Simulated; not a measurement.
# CrS2H, revPBE: a self-consistent calculation at fixed positions

Program: an electronic-structure code (development build), plane waves with its own PAW datasets. The cell is a known structure type with other elements put in, at an estimated volume. It was generated, and needn't be a real material.

## Input

Lengths are in Å, energies in eV and positions fractional. Keys for the starting density, mixing and convergence are left out.

```yaml
crystal:
  lattice:
    - [3.628783, 0.0, 0.0]
    - [-1.814392, 3.142619, 0.0]
    - [-1.814392, 1.047536, 5.428765]
  atoms:
    - { symbol: Cr, position: [0.0, 0.0, 0.0] }
    - { symbol: S, position: [0.6075, 0.3925, 0.8225] }
    - { symbol: S, position: [0.4246, 0.5754, 0.2738] }
    - { symbol: H, position: [0.4903, 0.5097, 0.4709] }
kpoints:
  mp_grid: { grid: [6, 6, 4], shift: [0.0, 0.0, 0.0] }
magnetization:
  spin_polarized: false
scf:
  occupations: { method: gaussian, width: 0.0395 }
  lower_state_search: "off"
hamiltonian:
  pseudopotentials: { kind: paw }
  xc: revpbe
basis:
  ecutwfc: 420
```

## Result

- Free energy: -5204.1753 eV per cell, -1301.0438 eV per atom (its zero depends on the PAW datasets)
- Energy extrapolated to zero smearing: -5204.1701 eV per cell
- Valence electrons: 27
- k-points at the start of the run: 47
- Spin: not polarised

Electrons near each atom are the smooth valence density's integral over a sphere (radii in Å: Cr 1.40, S 1.32, H 0.66). The spheres may overlap, only waves up to 11 Å⁻¹ are summed, and the values aren't ionic charges.

| Atom | Electrons |
|---|---|
| Cr 1 | 13.43 |
| S 2 | 5.51 |
| S 3 | 5.80 |
| H 4 | 1.12 |

Long-wave Fourier components of the smooth valence density, as its integral over the cell times exp(-iG·r), in electrons:

| h k l | d, Å | Re | Im |
|---|---|---|---|
| 0 0 1 | 5.429 | 12.6 | -0.60 |
| 1 0 0 | 3.086 | 4.30 | 0.46 |
| 1 -1 -1 | 3.086 | 4.30 | -0.46 |
| 0 1 0 | 3.086 | 4.30 | -0.46 |
| 1 0 -1 | 2.932 | 11.8 | 0.34 |
| 1 -1 0 | 2.932 | 11.8 | -0.34 |
| 0 1 1 | 2.932 | 11.8 | -0.34 |
| 0 0 2 | 2.714 | 5.74 | 2.65 |
| 1 0 1 | 2.488 | 6.49 | 1.16 |
| 1 -1 -2 | 2.488 | 6.49 | -1.16 |
| 0 1 -1 | 2.488 | 6.49 | -1.16 |
| 1 0 -2 | 2.262 | 9.21 | 1.45 |
| 1 -1 1 | 2.262 | 9.21 | -1.45 |
| 0 1 2 | 2.262 | 9.21 | -1.45 |

This state isn't known to be the ground state.
